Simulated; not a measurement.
# O6Sr2GdRe, a composed functional: a self-consistent calculation at fixed positions

Program: an electronic-structure code (development build), plane waves with its own PAW datasets. The cell is a slab in vacuum. It was generated, and needn't be a real material.

## Input

Lengths are in Å, energies in eV and positions fractional. Keys for the starting density, mixing and convergence are left out.

```yaml
crystal:
  lattice:
    - [5.783885, 0.0, 0.0]
    - [-2.980855, 9.701802, 0.0]
    - [0.0, 0.0, 18.99186038]
  atoms:
    - { symbol: O, position: [0.63053, 0.424454, 0.48067679] }
    - { symbol: O, position: [0.151251, 0.91981, 0.48569436] }
    - { symbol: O, position: [0.010524, 0.158491, 0.55243984] }
    - { symbol: O, position: [0.517099, 0.65504, 0.55101884] }
    - { symbol: O, position: [0.141423, 0.410815, 0.4758866] }
    - { symbol: O, position: [0.517249, 0.151885, 0.54594461] }
    - { symbol: Sr, position: [0.018631, 0.639935, 0.54917925] }
    - { symbol: Sr, position: [0.619001, 0.914652, 0.47761053] }
    - { symbol: Gd, position: [0.444208, 0.567844, 0.44756016] }
    - { symbol: Re, position: [0.838684, 0.287764, 0.51474941] }
kpoints:
  mp_grid: { grid: [3, 2, 1], shift: [0.0, 0.5, 0.0] }
magnetization:
  spin_polarized: false
scf:
  occupations: { method: fermi_dirac }
  lower_state_search: "off"
hamiltonian:
  pseudopotentials: { kind: paw }
  xc: { exchange: pbe, correlation: lyp }
efield:
  axis: 3
  dipole_correction: true
  amplitude: 0.196
basis:
  ecutwfc: 420
```

## Result

- Free energy: -30666.9491 eV per cell, -3066.6949 eV per atom (its zero depends on the PAW datasets)
- Energy extrapolated to zero smearing: -30666.7058 eV per cell
- Valence electrons: 89
- k-points at the start of the run: 3
- Spin: not polarised

Electrons near each atom are the smooth valence density's integral over a sphere (radii in Å: O 0.95, Sr 1.40, Gd 1.40, Re 1.40). The spheres may overlap, only waves up to 11 Å⁻¹ are summed, and the values aren't ionic charges.

| Atom | Electrons |
|---|---|
| O 1 | 5.56 |
| O 2 | 5.34 |
| O 3 | 5.39 |
| O 4 | 5.53 |
| O 5 | 5.67 |
| O 6 | 5.39 |
| Sr 7 | 7.91 |
| Sr 8 | 7.90 |
| Gd 9 | 16.19 |
| Re 10 | 13.40 |

Long-wave Fourier components of the smooth valence density, as its integral over the cell times exp(-iG·r), in electrons:

| h k l | d, Å | Re | Im |
|---|---|---|---|
| 0 0 1 | 18.992 | -85.2 | 0.68 |
| 0 1 0 | 9.702 | -18.1 | -3.39 |
| 0 0 2 | 9.496 | 74.5 | -1.21 |
| 0 1 1 | 8.640 | 19.9 | 7.49 |
| 0 1 -1 | 8.640 | 14.0 | 0.01 |
| 0 1 2 | 6.786 | -19.2 | -11.6 |
| 0 1 -2 | 6.786 | -8.36 | 2.16 |
| 0 0 3 | 6.331 | -59.2 | 1.39 |
| 1 -1 0 | 5.557 | -3.28 | 15.0 |
| 1 0 0 | 5.529 | -8.26 | 5.01 |
| 1 -1 1 | 5.333 | 6.89 | -18.6 |
| 1 -1 -1 | 5.333 | 0.36 | -9.61 |
| 1 0 1 | 5.308 | 5.09 | 0.61 |
| 1 0 -1 | 5.308 | 10.1 | -10.8 |

This state isn't known to be the ground state.
